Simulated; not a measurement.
# Ti2Pr2Ge2, revPBE: a self-consistent calculation at fixed positions

Program: an electronic-structure code (development build), plane waves with its own PAW datasets. The cell matches entry 1526895 of the Crystallography Open Database, at 1.027 times its volume per atom.

## Input

Lengths are in Å, energies in eV and positions fractional. Keys for the starting density, mixing and convergence are left out.

```yaml
crystal:
  lattice:
    - [4.154222, 0.0, 0.0]
    - [0.0, 4.154222, 0.0]
    - [0.0, 0.0, 7.943172]
  atoms:
    - { symbol: Ti, position: [0.75, 0.25, 0.0] }
    - { symbol: Ti, position: [0.25, 0.75, 0.0] }
    - { symbol: Pr, position: [0.25, 0.25, 0.65] }
    - { symbol: Pr, position: [0.75, 0.75, 0.35] }
    - { symbol: Ge, position: [0.25, 0.25, 0.222] }
    - { symbol: Ge, position: [0.75, 0.75, 0.778] }
kpoints:
  mp_grid: { grid: [4, 4, 3], shift: [0.0, 0.0, 0.0] }
magnetization:
  spin_polarized: false
scf:
  occupations: { method: gaussian, width: 0.0266 }
  lower_state_search: "off"
hamiltonian:
  pseudopotentials: { kind: paw }
  xc: revpbe
basis:
  ecutwfc: 420
```

## Result

- Free energy: -27489.0990 eV per cell, -4581.5165 eV per atom (its zero depends on the PAW datasets)
- Energy extrapolated to zero smearing: -27489.0909 eV per cell
- Valence electrons: 78
- k-points at the start of the run: 12
- Spin: not polarised

Electrons near each atom are the smooth valence density's integral over a sphere (radii in Å: Ti 1.40, Pr 1.40, Ge 1.40). The spheres may overlap, only waves up to 11 Å⁻¹ are summed, and the values aren't ionic charges.

| Atom | Electrons |
|---|---|
| Ti 1 | 10.89 |
| Ti 2 | 10.89 |
| Pr 3 | 10.44 |
| Pr 4 | 10.44 |
| Ge 5 | 13.09 |
| Ge 6 | 13.09 |

Long-wave Fourier components of the smooth valence density, as its integral over the cell times exp(-iG·r), in electrons:

| h k l | d, Å | Re | Im |
|---|---|---|---|
| 0 0 1 | 7.943 | 13.4 | 0.00 |
| 0 0 2 | 3.972 | -8.25 | 0.00 |
| 0 1 1 | 3.681 | -9.65 | 0.00 |
| 0 1 -1 | 3.681 | 9.65 | 0.00 |
| 1 0 1 | 3.681 | -9.65 | 0.00 |
| 1 0 -1 | 3.681 | 9.65 | 0.00 |
| 1 1 0 | 2.938 | -15.7 | 0.00 |
| 1 -1 0 | 2.938 | 15.7 | 0.00 |
| 0 1 2 | 2.871 | -16.3 | 0.00 |
| 0 1 -2 | 2.871 | 16.3 | 0.00 |
| 1 0 2 | 2.871 | -16.3 | 0.00 |
| 1 0 -2 | 2.871 | 16.3 | 0.00 |
| 1 1 1 | 2.755 | 16.0 | 0.00 |
| 1 1 -1 | 2.755 | 16.0 | 0.00 |

This state isn't known to be the ground state.
